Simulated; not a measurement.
# Cl8, r2SCAN: a self-consistent calculation at fixed positions

Program: an electronic-structure code (development build), plane waves with its own PAW datasets. The cell is a known structure type with other elements put in, at an estimated volume, with no exact symmetry. It was generated, and needn't be a real material.

## Input

Lengths are in Å, energies in eV and positions fractional. Keys for the starting density, mixing and convergence are left out.

```yaml
crystal:
  lattice:
    - [-6.45536925, -0.15761086, 0.03708531]
    - [-0.20863215, -8.22050728, 0.10448231]
    - [-0.02662495, -0.05666829, 4.40023454]
  atoms:
    - { symbol: Cl, position: [0.995351, 0.894906, 0.126996] }
    - { symbol: Cl, position: [0.481533, 0.89413, 0.62643] }
    - { symbol: Cl, position: [0.986265, 0.60304, 0.625949] }
    - { symbol: Cl, position: [0.535049, 0.591609, 0.185532] }
    - { symbol: Cl, position: [0.998687, 0.087134, 0.872638] }
    - { symbol: Cl, position: [0.499548, 0.125991, 0.369482] }
    - { symbol: Cl, position: [0.003186, 0.402543, 0.377357] }
    - { symbol: Cl, position: [0.510556, 0.41765, 0.871704] }
kpoints:
  mp_grid: { grid: [3, 3, 4], shift: [0.0, 0.5, 0.0] }
magnetization:
  spin_polarized: false
scf:
  occupations: { method: fermi_dirac, width: 0.0686 }
  lower_state_search: "off"
hamiltonian:
  pseudopotentials: { kind: paw }
  xc: r2scan
basis:
  ecutwfc: 500
```

## Result

- Free energy: -8668.5076 eV per cell, -1083.5634 eV per atom (its zero depends on the PAW datasets)
- Energy extrapolated to zero smearing: -8668.5076 eV per cell
- Valence electrons: 56
- k-points at the start of the run: 19
- Spin: not polarised

Electrons near each atom are the smooth valence density's integral over a sphere (radii in Å: Cl 1.28). The spheres may overlap, only waves up to 11 Å⁻¹ are summed, and the values aren't ionic charges.

| Atom | Electrons |
|---|---|
| Cl 1 | 6.34 |
| Cl 2 | 6.02 |
| Cl 3 | 6.21 |
| Cl 4 | 6.18 |
| Cl 5 | 6.34 |
| Cl 6 | 6.01 |
| Cl 7 | 6.21 |
| Cl 8 | 6.17 |

Long-wave Fourier components of the smooth valence density, as its integral over the cell times exp(-iG·r), in electrons:

| h k l | d, Å | Re | Im |
|---|---|---|---|
| 0 1 0 | 8.211 | -1.17 | 0.48 |
| 1 0 0 | 6.449 | 0.19 | 1.60 |
| 1 1 0 | 5.198 | 0.73 | -0.96 |
| 1 -1 0 | 4.954 | 1.68 | -2.84 |
| 0 0 1 | 4.399 | -1.54 | -1.00 |
| 0 2 0 | 4.106 | 11.8 | -0.11 |
| 0 1 1 | 3.919 | 1.04 | 1.00 |
| 0 1 -1 | 3.838 | 1.95 | -1.17 |
| 1 0 1 | 3.652 | 1.86 | 1.77 |
| 1 0 -1 | 3.616 | 0.43 | -0.08 |
| 1 2 0 | 3.544 | 2.17 | 1.06 |
| 1 1 1 | 3.400 | 16.9 | 0.76 |
| 1 -2 0 | 3.388 | -0.55 | -0.03 |
| 1 1 -1 | 3.318 | 15.6 | 0.34 |

This state isn't known to be the ground state.
